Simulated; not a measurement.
# Ge4Ce2, PBE: a self-consistent calculation at fixed positions

Program: an electronic-structure code (development build), plane waves with its own PAW datasets. The cell is strained, with displaced atoms. It was generated, and needn't be a real material.

## Input

Lengths are in Å, energies in eV and positions fractional. Keys for the starting density, mixing and convergence are left out.

```yaml
crystal:
  lattice:
    - [-0.107508, 3.9786, -0.059904]
    - [4.376459, -0.107508, 0.031741]
    - [2.081014, 2.036444, -7.044538]
  atoms:
    - { symbol: Ge, position: [0.454649, 0.44934, 0.1766] }
    - { symbol: Ge, position: [0.117767, 0.677969, 0.648491] }
    - { symbol: Ge, position: [0.381798, 0.849235, 0.287472] }
    - { symbol: Ge, position: [0.636994, 0.570614, 0.834837] }
    - { symbol: Ce, position: [0.967198, 0.946235, 0.966701] }
    - { symbol: Ce, position: [0.662902, 0.227611, 0.520791] }
kpoints:
  mp_grid: { grid: [5, 4, 3], shift: [0.0, 0.5, 0.0] }
magnetization:
  spin_polarized: false
scf:
  occupations: { method: fermi_dirac }
  lower_state_search: "off"
hamiltonian:
  pseudopotentials: { kind: paw }
  xc: pbe
basis:
  ecutwfc: 420
```

## Result

- Free energy: -30330.8142 eV per cell, -5055.1357 eV per atom (its zero depends on the PAW datasets)
- Energy extrapolated to zero smearing: -30330.6495 eV per cell
- Valence electrons: 80
- k-points at the start of the run: 30
- Spin: not polarised

Electrons near each atom are the smooth valence density's integral over a sphere (radii in Å: Ge 1.40, Ce 1.40). The spheres may overlap, only waves up to 11 Å⁻¹ are summed, and the values aren't ionic charges.

| Atom | Electrons |
|---|---|
| Ge 1 | 13.48 |
| Ge 2 | 13.62 |
| Ge 3 | 13.39 |
| Ge 4 | 13.74 |
| Ce 5 | 9.57 |
| Ce 6 | 9.43 |

Long-wave Fourier components of the smooth valence density, as the integral over the cell of the density times exp(-iG·r), in electrons:

| h k l | d, Å | Re | Im |
|---|---|---|---|
| 0 0 1 | 7.028 | 1.49 | 0.74 |
| 0 1 0 | 4.191 | -11.7 | 16.1 |
| 0 1 1 | 4.158 | -9.21 | -6.09 |
| 1 0 1 | 3.853 | -13.9 | 23.4 |
| 1 0 0 | 3.795 | -14.6 | -2.67 |
| 0 0 2 | 3.514 | -13.1 | -3.63 |
| 0 1 -1 | 3.218 | 1.96 | 7.68 |
| 0 1 2 | 3.175 | 7.87 | -5.04 |
| 1 0 2 | 3.075 | 3.51 | 4.90 |
| 1 -1 0 | 3.018 | 0.44 | -8.37 |
| 1 0 -1 | 2.988 | 7.26 | -11.0 |
| 1 1 1 | 2.868 | -1.46 | -8.56 |
| 1 -1 1 | 2.805 | 31.3 | 1.85 |
| 1 -1 -1 | 2.742 | 14.9 | -0.65 |

This state isn't known to be the ground state. Spin polarisation was switched off, and a magnetic state may lie much lower.
